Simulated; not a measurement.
# K2Fe2Sb2, a composed functional: a self-consistent calculation at fixed positions

Program: an electronic-structure code (development build), plane waves with its own PAW datasets. The cell is a known structure type with other elements put in, at an estimated volume. It was generated, and needn't be a real material.

## Input

Lengths are in Å, energies in eV and positions fractional. Keys for the starting density, mixing and convergence are left out.

```yaml
crystal:
  lattice:
    - [2.05916117, 3.56657207, 0.0]
    - [-2.05916117, 3.56657207, 0.0]
    - [0.0, 0.0, 12.44112281]
  atoms:
    - { symbol: K, position: [0.3333, 0.3334, 0.7018] }
    - { symbol: K, position: [0.6666, 0.6667, 0.2018] }
    - { symbol: Fe, position: [0.0, 0.0, 0.0] }
    - { symbol: Fe, position: [0.0, 0.0, 0.5] }
    - { symbol: Sb, position: [0.3333, 0.3334, 0.3923] }
    - { symbol: Sb, position: [0.6666, 0.6667, 0.8923] }
kpoints:
  mp_grid: { grid: [5, 5, 2], shift: [0.0, 0.0, 0.5] }
magnetization:
  spin_polarized: false
scf:
  occupations: { method: fermi_dirac }
  lower_state_search: "off"
hamiltonian:
  pseudopotentials: { kind: paw }
  xc: { exchange: { b88: 0.5, pbe: 0.5 }, correlation: lyp }
basis:
  ecutwfc: 420
```

## Result

- Free energy: -25030.1864 eV per cell, -4171.6977 eV per atom (its zero depends on the PAW datasets)
- Energy extrapolated to zero smearing: -25029.9747 eV per cell
- Valence electrons: 80
- k-points at the start of the run: 15
- Spin: not polarised

Electrons near each atom are the smooth valence density's integral over a sphere (radii in Å: K 1.40, Fe 1.40, Sb 1.40). The spheres may overlap, only waves up to 11 Å⁻¹ are summed, and the values aren't ionic charges.

| Atom | Electrons |
|---|---|
| K 1 | 7.87 |
| K 2 | 7.87 |
| Fe 3 | 15.25 |
| Fe 4 | 15.25 |
| Sb 5 | 13.13 |
| Sb 6 | 13.13 |

Long-wave Fourier components of the smooth valence density, as its integral over the cell times exp(-iG·r), in electrons:

| h k l | d, Å | Re | Im |
|---|---|---|---|
| 0 0 2 | 6.221 | 22.7 | 17.0 |
| 1 1 0 | 3.567 | 9.06 | 0.00 |
| 0 1 0 | 3.567 | 9.05 | 0.01 |
| 1 0 0 | 3.567 | 9.05 | -0.01 |
| 1 1 1 | 3.429 | 1.42 | -16.2 |
| 1 1 -1 | 3.429 | -1.42 | -16.2 |
| 0 1 1 | 3.429 | -1.41 | 16.2 |
| 0 1 -1 | 3.429 | 1.42 | 16.2 |
| 1 0 1 | 3.429 | -1.42 | 16.2 |
| 1 0 -1 | 3.429 | 1.41 | 16.2 |
| 0 0 4 | 3.110 | 10.5 | 17.5 |
| 1 1 2 | 3.094 | 25.6 | -5.85 |
| 1 1 -2 | 3.094 | 25.6 | 5.85 |
| 0 1 2 | 3.094 | 25.6 | -5.85 |

This state isn't known to be the ground state.
